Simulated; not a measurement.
# Ba3P3Na3, r2SCAN: a self-consistent calculation at fixed positions

Program: an electronic-structure code (development build), plane waves with its own PAW datasets. The cell is strained, with displaced atoms. It was generated, and needn't be a real material.

## Input

Lengths are in Å, energies in eV and positions fractional. Keys for the starting density, mixing and convergence are left out.

```yaml
crystal:
  lattice:
    - [4.078922, 7.022241, 0.004401]
    - [-4.043667, 7.001886, 0.032051]
    - [-0.016283, 0.012394, 4.746551]
  atoms:
    - { symbol: Ba, position: [0.57247, 0.437636, 0.501539] }
    - { symbol: Ba, position: [0.421747, 0.007304, 0.510349] }
    - { symbol: Ba, position: [0.98945, 0.586432, 0.501405] }
    - { symbol: P, position: [0.34267, 0.337382, 0.98087] }
    - { symbol: P, position: [0.676762, 0.660274, 0.995518] }
    - { symbol: Na, position: [0.240466, 0.768634, 0.992445] }
    - { symbol: Na, position: [0.768727, 0.007865, 0.979369] }
    - { symbol: Na, position: [0.999552, 0.240262, 0.961159] }
    - { symbol: P, position: [0.996951, 0.009658, 0.496328] }
kpoints:
  mp_grid: { grid: [3, 3, 4], shift: [0.0, 0.5, 0.5] }
magnetization:
  spin_polarized: false
scf:
  occupations: { method: fermi_dirac, width: 0.02 }
  lower_state_search: "off"
hamiltonian:
  pseudopotentials: { kind: paw }
  xc: r2scan
basis:
  ecutwfc: 500
```

## Result

- Free energy: -24645.3246 eV per cell, -2738.3694 eV per atom (its zero depends on the PAW datasets)
- Energy extrapolated to zero smearing: -24645.3246 eV per cell
- Valence electrons: 72
- k-points at the start of the run: 18
- Spin: not polarised

Electrons near each atom are the smooth valence density's integral over a sphere (radii in Å: Ba 1.40, P 1.39, Na 1.40). The spheres may overlap, only waves up to 11 Å⁻¹ are summed, and the values aren't ionic charges.

| Atom | Electrons |
|---|---|
| Ba 1 | 7.36 |
| Ba 2 | 7.35 |
| Ba 3 | 7.35 |
| P 4 | 4.34 |
| P 5 | 4.37 |
| Na 6 | 8.27 |
| Na 7 | 8.28 |
| Na 8 | 8.29 |
| P 9 | 4.30 |

Long-wave Fourier components of the smooth valence density, as the integral over the cell of the density times exp(-iG·r), in electrons:

| h k l | d, Å | Re | Im |
|---|---|---|---|
| 1 0 0 | 7.044 | 3.61 | 0.61 |
| 0 1 0 | 7.013 | 3.32 | -0.08 |
| 1 1 0 | 7.012 | 4.18 | -0.80 |
| 0 0 1 | 4.746 | 8.13 | 4.20 |
| 1 -1 0 | 4.061 | -2.24 | 3.59 |
| 2 1 0 | 4.060 | -3.44 | -4.50 |
| 1 2 0 | 4.043 | -2.13 | 4.73 |
| 0 1 1 | 3.946 | 8.08 | 0.57 |
| 1 0 -1 | 3.942 | 6.62 | -1.39 |
| 1 1 1 | 3.940 | 7.85 | 0.15 |
| 1 0 1 | 3.930 | 6.16 | 1.21 |
| 1 1 -1 | 3.921 | 6.44 | 0.01 |
| 0 1 -1 | 3.915 | 4.69 | -1.50 |
| 2 0 0 | 3.522 | 2.73 | 1.99 |

This state isn't known to be the ground state.
